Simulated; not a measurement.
# Sb3Au, a composed functional: a self-consistent calculation at fixed positions

Program: an electronic-structure code (development build), plane waves with its own PAW datasets. The cell matches entry 1510290 of the Crystallography Open Database, at 0.995 times its volume per atom.

## Input

Lengths are in Å, energies in eV and positions fractional. Keys for the starting density, mixing and convergence are left out.

```yaml
crystal:
  lattice:
    - [-3.034377, 3.034377, 3.034377]
    - [3.034377, -3.034377, 3.034377]
    - [3.034377, 3.034377, -3.034377]
  atoms:
    - { symbol: Sb, position: [0.0, 0.5, 0.5] }
    - { symbol: Sb, position: [0.5, 0.0, 0.5] }
    - { symbol: Sb, position: [0.5, 0.5, 0.0] }
    - { symbol: Au, position: [0.0, 0.0, 0.0] }
kpoints:
  mp_grid: { grid: [3, 3, 3], shift: [0, 0, 0] }
magnetization:
  spin_polarized: false
scf:
  occupations: { method: fermi_dirac, width: 0.1132 }
hamiltonian:
  pseudopotentials: { kind: paw }
  xc: { preset: r2scan0, exx: 0.211 }
basis:
  ecutwfc: 500
```

## Result

The hybrid ran on the mesh above. Its free energy and density were then corrected to a 4×4×4 mesh, by adding the change that an r2SCAN run showed between the two meshes.

- Free energy: -32657.3082 eV per cell, -8164.3270 eV per atom (its zero depends on the PAW datasets)
- Valence electrons: 64
- k-points at the start of the run: 4
- Spin: not polarised

Electrons near each atom are the smooth valence density's integral over a sphere (radii in Å: Sb 1.40, Au 1.40). The spheres may overlap, only waves up to 11 Å⁻¹ are summed, and the values aren't ionic charges.

| Atom | Electrons |
|---|---|
| Sb 1 | 12.96 |
| Sb 2 | 12.96 |
| Sb 3 | 12.96 |
| Au 4 | 17.72 |

Long-wave Fourier components of the smooth valence density, as its integral over the cell times exp(-iG·r), in electrons:

| h k l | d, Å | Re | Im |
|---|---|---|---|
| 0 0 1 | 4.291 | 3.67 | 0.00 |
| 0 1 0 | 4.291 | 3.67 | 0.00 |
| 0 1 -1 | 4.291 | 3.67 | 0.00 |
| 1 0 0 | 4.291 | 3.67 | 0.00 |
| 1 0 -1 | 4.291 | 3.67 | 0.00 |
| 1 -1 0 | 4.291 | 3.67 | 0.00 |
| 1 1 -1 | 3.034 | 38.5 | 0.00 |
| 1 -1 1 | 3.034 | 38.5 | 0.00 |
| 1 -1 -1 | 3.034 | 38.5 | 0.00 |
| 0 1 1 | 2.478 | 2.22 | 0.00 |
| 0 1 -2 | 2.478 | 2.22 | 0.00 |
| 0 2 -1 | 2.478 | 2.22 | 0.00 |
| 1 0 1 | 2.478 | 2.22 | 0.00 |
| 1 1 0 | 2.478 | 2.22 | 0.00 |

This state isn't known to be the ground state.
